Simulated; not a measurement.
# Ni2GaNb, a composed functional: a self-consistent calculation at fixed positions

Program: an electronic-structure code (development build), plane waves with its own PAW datasets. The cell is a known structure type with other elements put in, at an estimated volume. It was generated, and needn't be a real material.

## Input

Lengths are in Å, energies in eV and positions fractional. Keys for the starting density, mixing and convergence are left out.

```yaml
crystal:
  lattice:
    - [0.0, 2.954024, 2.954024]
    - [2.954024, 0.0, 2.954024]
    - [2.954024, 2.954024, 0.0]
  atoms:
    - { symbol: Ni, position: [0.25, 0.25, 0.25] }
    - { symbol: Ni, position: [0.75, 0.75, 0.75] }
    - { symbol: Ga, position: [0.0, 0.0, 0.0] }
    - { symbol: Nb, position: [0.5, 0.5, 0.5] }
kpoints:
  mp_grid: { grid: [5, 5, 5], shift: [0.0, 0.0, 0.0] }
magnetization:
  spin_polarized: false
scf:
  occupations: { method: fermi_dirac }
  lower_state_search: "off"
hamiltonian:
  pseudopotentials: { kind: paw }
  xc: { exchange: rpbe, correlation: lda }
basis:
  ecutwfc: 420
```

## Result

- Free energy: -20178.6679 eV per cell, -5044.6670 eV per atom (its zero depends on the PAW datasets)
- Energy extrapolated to zero smearing: -20178.6438 eV per cell
- Valence electrons: 62
- k-points at the start of the run: 10
- Spin: not polarised

Electrons near each atom are the smooth valence density's integral over a sphere (radii in Å: Ni 1.38, Ga 1.40, Nb 1.40). The spheres may overlap, only waves up to 11 Å⁻¹ are summed, and the values aren't ionic charges.

| Atom | Electrons |
|---|---|
| Ni 1 | 18.14 |
| Ni 2 | 18.14 |
| Ga 3 | 12.56 |
| Nb 4 | 11.74 |

Long-wave Fourier components of the smooth valence density, as the integral over the cell of the density times exp(-iG·r), in electrons:

| h k l | d, Å | Re | Im |
|---|---|---|---|
| 0 1 0 | 3.411 | 1.98 | 0.00 |
| 1 0 0 | 3.411 | 1.98 | 0.00 |
| 0 0 1 | 3.411 | 1.98 | 0.00 |
| 1 1 1 | 3.411 | 1.98 | 0.00 |
| 0 1 1 | 2.954 | -11.4 | 0.00 |
| 1 0 1 | 2.954 | -11.4 | 0.00 |
| 1 1 0 | 2.954 | -11.4 | 0.00 |
| 0 1 -1 | 2.089 | 32.9 | 0.00 |
| 1 0 -1 | 2.089 | 32.9 | 0.00 |
| 1 1 2 | 2.089 | 32.9 | 0.00 |
| 1 2 1 | 2.089 | 32.9 | 0.00 |
| 1 -1 0 | 2.089 | 32.9 | 0.00 |
| 2 1 1 | 2.089 | 32.9 | 0.00 |
| 0 2 1 | 1.781 | 3.40 | 0.00 |

This state isn't known to be the ground state. Spin polarisation was switched off, and a magnetic state may lie much lower.
